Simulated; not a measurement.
# Br6Er2H8, r2SCAN: a self-consistent calculation at fixed positions

Program: an electronic-structure code (development build), plane waves with its own PAW datasets. The cell is a known structure type with other elements put in, then strained and with its atoms displaced. It was generated, and needn't be a real material.

## Input

Lengths are in Å, energies in eV and positions fractional. Keys for the starting density, mixing and convergence are left out.

```yaml
crystal:
  lattice:
    - [6.229474, -0.009562, 0.10329]
    - [3.099446, 6.710212, 0.161285]
    - [1.148993, 3.237091, 7.017749]
  atoms:
    - { symbol: Br, position: [0.26473, 0.111747, 0.230457] }
    - { symbol: Br, position: [0.743117, 0.873371, 0.771388] }
    - { symbol: Er, position: [0.322489, 0.373262, 0.482078] }
    - { symbol: Er, position: [0.695018, 0.626344, 0.514604] }
    - { symbol: Br, position: [0.988573, 0.706969, 0.299085] }
    - { symbol: Br, position: [0.019045, 0.285176, 0.710354] }
    - { symbol: Br, position: [0.612125, 0.483654, 0.29221] }
    - { symbol: Br, position: [0.389116, 0.513232, 0.724246] }
    - { symbol: H, position: [0.979022, 0.864385, 0.307293] }
    - { symbol: H, position: [0.026588, 0.137812, 0.681798] }
    - { symbol: H, position: [0.822432, 0.365041, 0.305198] }
    - { symbol: H, position: [0.190012, 0.624829, 0.703576] }
    - { symbol: H, position: [0.587488, 0.626625, 0.136773] }
    - { symbol: H, position: [0.409607, 0.374238, 0.863475] }
    - { symbol: H, position: [0.958204, 0.783277, 0.133514] }
    - { symbol: H, position: [0.027379, 0.222203, 0.865513] }
kpoints:
  mp_grid: { grid: [3, 3, 3], shift: [0.5, 0.0, 0.0] }
magnetization:
  spin_polarized: false
scf:
  occupations: { method: fermi_dirac }
  lower_state_search: standard
hamiltonian:
  pseudopotentials: { kind: paw }
  xc: r2scan
basis:
  ecutwfc: 500
```

## Result

- Free energy: -41045.6386 eV per cell, -2565.3524 eV per atom (its zero depends on the PAW datasets)
- Energy extrapolated to zero smearing: -41045.3724 eV per cell
- Valence electrons: 94
- k-points at the start of the run: 14
- Spin: not polarised

Electrons near each atom are the smooth valence density's integral over a sphere (radii in Å: Br 1.40, Er 1.40, H 0.66). The spheres may overlap, only waves up to 11 Å⁻¹ are summed, and the values aren't ionic charges.

| Atom | Electrons |
|---|---|
| Br 1 | 6.04 |
| Br 2 | 6.04 |
| Er 3 | 20.74 |
| Er 4 | 20.73 |
| Br 5 | 7.41 |
| Br 6 | 7.33 |
| Br 7 | 7.27 |
| Br 8 | 7.22 |
| H 9 | 1.03 |
| H 10 | 0.99 |
| H 11 | 0.95 |
| H 12 | 1.03 |
| H 13 | 1.03 |
| H 14 | 1.14 |
| H 15 | 1.06 |
| H 16 | 1.15 |

Long-wave Fourier components of the smooth valence density, as its integral over the cell times exp(-iG·r), in electrons:

| h k l | d, Å | Re | Im |
|---|---|---|---|
| 0 0 1 | 6.944 | -43.2 | -0.27 |
| 0 1 0 | 6.048 | -33.7 | 0.19 |
| 0 1 1 | 6.044 | 31.8 | -0.06 |
| 1 0 0 | 5.656 | -10.7 | 0.67 |
| 1 1 0 | 5.295 | -15.6 | 0.64 |
| 1 1 1 | 5.159 | 11.7 | -0.80 |
| 1 0 -1 | 4.467 | 16.1 | -1.43 |
| 1 0 1 | 4.308 | 7.81 | -0.52 |
| 0 1 -1 | 3.813 | 25.9 | 0.03 |
| 0 1 2 | 3.810 | -18.4 | -1.41 |
| 1 1 -1 | 3.646 | 10.4 | -0.41 |
| 1 2 1 | 3.629 | -27.1 | 1.16 |
| 1 -1 -1 | 3.542 | -10.4 | 1.74 |
| 1 1 2 | 3.514 | -20.3 | 1.07 |

This state isn't known to be the ground state.
